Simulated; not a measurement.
# Pr4Ge8Ni4, PBE: a self-consistent calculation at fixed positions

Program: an electronic-structure code (development build), plane waves with its own PAW datasets. The cell is a known structure type with other elements put in, then strained and with its atoms displaced. It was generated, and needn't be a real material.

## Input

Lengths are in Å, energies in eV and positions fractional. Keys for the starting density, mixing and convergence are left out.

```yaml
crystal:
  lattice:
    - [-0.044797, 9.025404, -0.053566]
    - [4.278122, -0.021116, 0.012353]
    - [2.093388, 4.549716, -8.023274]
  atoms:
    - { symbol: Pr, position: [0.702374, 0.213888, 0.583702] }
    - { symbol: Pr, position: [0.313183, 0.748841, 0.387252] }
    - { symbol: Pr, position: [0.258178, 0.050064, 0.025188] }
    - { symbol: Pr, position: [0.707438, 0.046188, 0.022116] }
    - { symbol: Ge, position: [0.899964, 0.409124, 0.179977] }
    - { symbol: Ge, position: [0.10116, 0.564477, 0.790682] }
    - { symbol: Ge, position: [0.567545, 0.552097, 0.859733] }
    - { symbol: Ge, position: [0.42754, 0.420888, 0.142136] }
    - { symbol: Ge, position: [0.365383, 0.169015, 0.637436] }
    - { symbol: Ge, position: [0.03093, 0.194876, 0.609153] }
    - { symbol: Ge, position: [0.656866, 0.73747, 0.392895] }
    - { symbol: Ge, position: [0.964847, 0.801729, 0.372037] }
    - { symbol: Ni, position: [0.568096, 0.355098, 0.324386] }
    - { symbol: Ni, position: [0.138783, 0.34352, 0.298397] }
    - { symbol: Ni, position: [0.46369, 0.638134, 0.677781] }
    - { symbol: Ni, position: [0.899758, 0.672879, 0.688029] }
kpoints:
  mp_grid: { grid: [3, 4, 3], shift: [0.0, 0.0, 0.5] }
magnetization:
  spin_polarized: false
scf:
  occupations: { method: fermi_dirac }
  lower_state_search: "off"
hamiltonian:
  pseudopotentials: { kind: paw }
  xc: pbe
basis:
  ecutwfc: 420
```

## Result

- Free energy: -85462.5023 eV per cell, -5341.4064 eV per atom (its zero depends on the PAW datasets)
- Energy extrapolated to zero smearing: -85461.6367 eV per cell
- Valence electrons: 236
- k-points at the start of the run: 19
- Spin: not polarised

Electrons near each atom are the smooth valence density's integral over a sphere (radii in Å: Pr 1.40, Ge 1.40, Ni 1.38). The spheres may overlap, only waves up to 11 Å⁻¹ are summed, and the values aren't ionic charges.

| Atom | Electrons |
|---|---|
| Pr 1 | 10.62 |
| Pr 2 | 10.56 |
| Pr 3 | 10.43 |
| Pr 4 | 10.39 |
| Ge 5 | 12.72 |
| Ge 6 | 12.72 |
| Ge 7 | 13.29 |
| Ge 8 | 13.52 |
| Ge 9 | 13.03 |
| Ge 10 | 13.05 |
| Ge 11 | 13.33 |
| Ge 12 | 13.01 |
| Ni 13 | 17.94 |
| Ni 14 | 17.87 |
| Ni 15 | 17.96 |
| Ni 16 | 17.76 |

Long-wave Fourier components of the smooth valence density, as its integral over the cell times exp(-iG·r), in electrons:

| h k l | d, Å | Re | Im |
|---|---|---|---|
| 0 0 1 | 8.002 | -35.6 | -4.05 |
| 1 0 1 | 7.901 | -7.70 | -3.97 |
| 1 0 0 | 7.821 | -11.6 | 1.21 |
| 1 0 2 | 4.616 | -15.9 | 4.93 |
| 1 0 -1 | 4.569 | -6.57 | -3.78 |
| 2 0 1 | 4.512 | -30.2 | 15.1 |
| 0 1 0 | 4.139 | -46.6 | -6.17 |
| 0 1 1 | 4.127 | -26.2 | -6.95 |
| 0 0 2 | 4.001 | -40.7 | -8.46 |
| 2 0 2 | 3.950 | 25.1 | -9.00 |
| 2 0 0 | 3.911 | 35.1 | -5.57 |
| 1 -1 0 | 3.880 | 25.2 | -4.90 |
| 1 1 1 | 3.851 | 8.37 | -1.56 |
| 1 -1 1 | 3.506 | -8.61 | -1.46 |

This state isn't known to be the ground state.
